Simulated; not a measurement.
# IrMn3N, ωPBEh: a self-consistent calculation at fixed positions

Program: an electronic-structure code (development build), plane waves with its own PAW datasets. The cell matches entry 1009040 of the Crystallography Open Database, at 1.013 times its volume per atom.

## Input

Lengths are in Å, energies in eV and positions fractional. Keys for the starting density, mixing and convergence are left out.

```yaml
crystal:
  lattice:
    - [3.929637, 0.0, 0.0]
    - [0.0, 3.929637, 0.0]
    - [0.0, 0.0, 3.929637]
  atoms:
    - { symbol: Ir, position: [0.0, 0.0, 0.0] }
    - { symbol: Mn, position: [0.0, 0.5, 0.5] }
    - { symbol: Mn, position: [0.5, 0.0, 0.5] }
    - { symbol: Mn, position: [0.5, 0.5, 0.0] }
    - { symbol: "N", position: [0.5, 0.5, 0.5] }
kpoints:
  mp_grid: { grid: [3, 3, 3], shift: [0, 0, 0] }
magnetization:
  spin_polarized: false
scf:
  occupations: { method: fermi_dirac }
hamiltonian:
  pseudopotentials: { kind: paw }
  xc: wpbeh
basis:
  ecutwfc: 420
```

## Result

The hybrid ran on the mesh above. Its free energy and density were then corrected to a 5×5×5 mesh, by adding the change that a PBE run showed between the two meshes.

- Free energy: -23999.5641 eV per cell, -4799.9128 eV per atom (its zero depends on the PAW datasets)
- Valence electrons: 67
- k-points at the start of the run: 4
- Spin: not polarised

Electrons near each atom are the smooth valence density's integral over a sphere (radii in Å: Ir 1.40, Mn 1.40, N 1.02). The spheres may overlap, only waves up to 11 Å⁻¹ are summed, and the values aren't ionic charges.

| Atom | Electrons |
|---|---|
| Ir 1 | 15.89 |
| Mn 2 | 14.92 |
| Mn 3 | 14.92 |
| Mn 4 | 14.92 |
| N 5 | 5.11 |

Long-wave Fourier components of the smooth valence density, as its integral over the cell times exp(-iG·r), in electrons:

| h k l | d, Å | Re | Im |
|---|---|---|---|
| 0 0 1 | 3.930 | -3.41 | 0.00 |
| 0 1 0 | 3.930 | -3.41 | 0.00 |
| 1 0 0 | 3.930 | -3.41 | 0.00 |
| 0 1 1 | 2.779 | 2.32 | 0.00 |
| 0 1 -1 | 2.779 | 2.32 | 0.00 |
| 1 0 1 | 2.779 | 2.32 | 0.00 |
| 1 0 -1 | 2.779 | 2.32 | 0.00 |
| 1 1 0 | 2.779 | 2.32 | 0.00 |
| 1 -1 0 | 2.779 | 2.32 | 0.00 |
| 1 1 1 | 2.269 | 29.6 | 0.00 |
| 1 1 -1 | 2.269 | 29.6 | 0.00 |
| 1 -1 1 | 2.269 | 29.6 | 0.00 |
| 1 -1 -1 | 2.269 | 29.6 | 0.00 |
| 0 0 2 | 1.965 | 29.4 | 0.00 |

This state isn't known to be the ground state.
